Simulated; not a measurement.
# Hf2TeBr5, r2SCAN: a self-consistent calculation at fixed positions

Program: an electronic-structure code (development build), plane waves with its own PAW datasets. The cell is a crystal's, with a point defect. It was generated, and needn't be a real material.

## Input

Lengths are in Å, energies in eV and positions fractional. Keys for the starting density, mixing and convergence are left out.

```yaml
crystal:
  lattice:
    - [-0.017487, 5.068477, 5.052303]
    - [4.986791, 0.036134, 4.998682]
    - [5.047151, 5.075216, -0.024226]
  atoms:
    - { symbol: Hf, position: [0.259379, 0.249847, 0.244006] }
    - { symbol: Hf, position: [0.751479, 0.749487, 0.74677] }
    - { symbol: Te, position: [0.996265, 0.004213, 0.995386] }
    - { symbol: Br, position: [0.755095, 0.247823, 0.244615] }
    - { symbol: Br, position: [0.244766, 0.756226, 0.246702] }
    - { symbol: Br, position: [0.755778, 0.242598, 0.758648] }
    - { symbol: Br, position: [0.238117, 0.247561, 0.756796] }
    - { symbol: Br, position: [0.753661, 0.743631, 0.256334] }
kpoints:
  mp_grid: { grid: [3, 3, 3], shift: [0.5, 0.0, 0.0] }
magnetization:
  spin_polarized: false
scf:
  occupations: { method: fermi_dirac }
  lower_state_search: "off"
hamiltonian:
  pseudopotentials: { kind: paw }
  xc: r2scan
total_charge: 1
basis:
  ecutwfc: 500
```

## Result

- Free energy: -52424.8600 eV per cell, -6553.1075 eV per atom (its zero depends on the PAW datasets)
- Energy extrapolated to zero smearing: -52424.6490 eV per cell
- Valence electrons: 102
- k-points at the start of the run: 14
- Spin: not polarised

Electrons near each atom are the smooth valence density's integral over a sphere (radii in Å: Hf 1.40, Te 1.40, Br 1.40). The spheres may overlap, only waves up to 11 Å⁻¹ are summed, and the values aren't ionic charges.

| Atom | Electrons |
|---|---|
| Hf 1 | 23.37 |
| Hf 2 | 23.37 |
| Te 3 | 14.26 |
| Br 4 | 6.11 |
| Br 5 | 6.09 |
| Br 6 | 6.14 |
| Br 7 | 6.13 |
| Br 8 | 6.08 |

Long-wave Fourier components of the smooth valence density, as its integral over the cell times exp(-iG·r), in electrons:

| h k l | d, Å | Re | Im |
|---|---|---|---|
| 0 0 1 | 5.854 | 14.4 | -5.05 |
| 1 0 0 | 5.843 | 13.3 | 5.75 |
| 1 1 1 | 5.816 | 14.9 | -5.04 |
| 0 1 0 | 5.761 | 13.7 | -5.66 |
| 1 0 1 | 5.054 | -25.6 | 0.93 |
| 1 1 0 | 5.037 | -25.6 | 0.74 |
| 0 1 1 | 5.025 | -15.7 | -1.83 |
| 1 0 -1 | 3.585 | 44.7 | -2.64 |
| 1 1 2 | 3.579 | 44.7 | 1.45 |
| 2 1 1 | 3.578 | 37.3 | -1.11 |
| 0 1 -1 | 3.557 | 37.3 | -2.34 |
| 1 -1 0 | 3.548 | 44.5 | -0.69 |
| 1 2 1 | 3.530 | 44.5 | -0.48 |
| 2 1 0 | 3.053 | 10.9 | 2.96 |

This state isn't known to be the ground state.
